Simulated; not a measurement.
# Cu2S2, LDA: a self-consistent calculation at fixed positions

Program: an electronic-structure code (development build), plane waves with its own PAW datasets. The cell is a known structure type with other elements put in, at an estimated volume. It was generated, and needn't be a real material.

## Input

Lengths are in Å, energies in eV and positions fractional. Keys for the starting density, mixing and convergence are left out.

```yaml
crystal:
  lattice:
    - [3.454374, 0.0, 0.0]
    - [0.0, 3.454374, 0.0]
    - [0.0, 0.0, 6.140028]
  atoms:
    - { symbol: Cu, position: [0.0, 0.5, 0.19] }
    - { symbol: Cu, position: [0.5, 0.0, 0.81] }
    - { symbol: S, position: [0.0, 0.5, 0.69] }
    - { symbol: S, position: [0.5, 0.0, 0.31] }
kpoints:
  mp_grid: { grid: [5, 5, 3], shift: [0.0, 0.0, 0.5] }
magnetization:
  spin_polarized: true
  magnetic_field: -2.38
scf:
  occupations: { method: gaussian, width: 0.0162 }
hamiltonian:
  pseudopotentials: { kind: paw }
  xc: lda
basis:
  ecutwfc: 420
```

## Result

- Free energy: -14848.7875 eV per cell, -3712.1969 eV per atom (its zero depends on the PAW datasets)
- Energy extrapolated to zero smearing: -14848.7870 eV per cell
- Valence electrons: 50
- k-points at the start of the run: 12
- Spin: collinear
- Total spin moment of the cell: about -0.1 μB

Electrons near each atom are the smooth valence density's integral over a sphere (radii in Å: Cu 1.40, S 1.32). The spheres may overlap, only waves up to 11 Å⁻¹ are summed, and the values aren't ionic charges. The spin moments are the program's own, from other spheres that don't overlap.

| Atom | Electrons | Spin moment, μB |
|---|---|---|
| Cu 1 | 18.16 | -0.02 |
| Cu 2 | 18.16 | -0.02 |
| S 3 | 5.10 | -0.01 |
| S 4 | 5.10 | -0.01 |

Long-wave Fourier components of the smooth valence density, as the integral over the cell of the density times exp(-iG·r), in electrons:

| h k l | d, Å | Re | Im |
|---|---|---|---|
| 0 0 1 | 6.140 | 9.33 | 0.00 |
| 0 0 2 | 3.070 | -25.3 | 0.00 |
| 0 1 1 | 3.011 | 0.00 | 22.2 |
| 0 1 -1 | 3.011 | 0.00 | -22.2 |
| 1 0 1 | 3.011 | 0.00 | -22.2 |
| 1 0 -1 | 3.011 | 0.00 | 22.2 |
| 1 1 0 | 2.443 | -29.3 | 0.00 |
| 1 -1 0 | 2.443 | -29.3 | 0.00 |
| 0 1 2 | 2.295 | 0.00 | 19.0 |
| 0 1 -2 | 2.295 | 0.00 | -19.0 |
| 1 0 2 | 2.295 | 0.00 | -19.0 |
| 1 0 -2 | 2.295 | 0.00 | 19.0 |
| 1 1 1 | 2.270 | -8.21 | 0.00 |
| 1 1 -1 | 2.270 | -8.21 | 0.00 |

This state isn't known to be the ground state.
